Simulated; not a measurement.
# PdCoF6, PBE: a self-consistent calculation at fixed positions

Program: an electronic-structure code (development build), plane waves with its own PAW datasets. The cell is a known structure type with other elements put in, then strained and with its atoms displaced. It was generated, and needn't be a real material.

## Input

Lengths are in Å, energies in eV and positions fractional. Keys for the starting density, mixing and convergence are left out.

```yaml
crystal:
  lattice:
    - [4.906668, 0.082063, 0.004835]
    - [-2.382266, 4.209894, -0.046317]
    - [-0.042928, -2.880616, 4.563476]
  atoms:
    - { symbol: Pd, position: [0.946173, 0.992525, 0.98212], spin: 1.0 }
    - { symbol: Co, position: [0.526144, 0.987846, 0.482391], spin: -3.0 }
    - { symbol: F, position: [0.228175, 0.866056, 0.748676] }
    - { symbol: F, position: [0.887613, 0.135162, 0.745883] }
    - { symbol: F, position: [0.701452, 0.529472, 0.771539] }
    - { symbol: F, position: [0.844906, 0.162086, 0.305977] }
    - { symbol: F, position: [0.083193, 0.866858, 0.273176] }
    - { symbol: F, position: [0.346315, 0.454721, 0.25228] }
kpoints:
  mp_grid: { grid: [5, 5, 4], shift: [0.0, 0.5, 0.5] }
magnetization:
  spin_polarized: true
scf:
  occupations: { method: fermi_dirac }
hamiltonian:
  pseudopotentials: { kind: paw }
  xc: pbe
basis:
  ecutwfc: 420
```

## Result

- Free energy: -16940.2379 eV per cell, -2117.5297 eV per atom (its zero depends on the PAW datasets)
- Energy extrapolated to zero smearing: -16940.2054 eV per cell
- Valence electrons: 77
- k-points at the start of the run: 50
- Spin: collinear
- Total spin moment of the cell: about -3.0 μB

Electrons near each atom are the smooth valence density's integral over a sphere (radii in Å: Pd 1.40, Co 1.39, F 0.96). The spheres may overlap, only waves up to 11 Å⁻¹ are summed, and the values aren't ionic charges. The spin moments are the program's own, from other spheres that don't overlap.

| Atom | Electrons | Spin moment, μB |
|---|---|---|
| Pd 1 | 19.23 | 0.01 |
| Co 2 | 16.81 | -2.46 |
| F 3 | 6.68 | -0.03 |
| F 4 | 6.82 | -0.06 |
| F 5 | 6.95 | -0.02 |
| F 6 | 6.85 | -0.07 |
| F 7 | 6.65 | -0.05 |
| F 8 | 6.75 | -0.07 |

Long-wave Fourier components of the smooth valence density, as its integral over the cell times exp(-iG·r), in electrons:

| h k l | d, Å | Re | Im |
|---|---|---|---|
| 0 0 1 | 4.534 | -2.61 | 0.37 |
| 1 0 0 | 4.099 | 8.06 | 7.39 |
| 0 1 -1 | 4.079 | 0.35 | -0.03 |
| 1 -1 0 | 3.988 | 2.00 | 6.56 |
| 1 0 -1 | 3.655 | 29.9 | 0.09 |
| 1 -1 1 | 3.585 | 32.6 | -3.16 |
| 0 1 0 | 3.570 | 29.3 | 0.43 |
| 0 1 -2 | 2.682 | 18.0 | -4.34 |
| 1 0 1 | 2.659 | 13.1 | 2.38 |
| 1 -1 -1 | 2.624 | 15.9 | 0.06 |
| 1 1 -1 | 2.489 | 3.79 | 0.82 |
| 2 -1 0 | 2.452 | 8.25 | 2.32 |
| 1 -2 1 | 2.418 | 9.58 | 2.15 |
| 1 0 -2 | 2.309 | -4.09 | 3.30 |

This state isn't known to be the ground state.
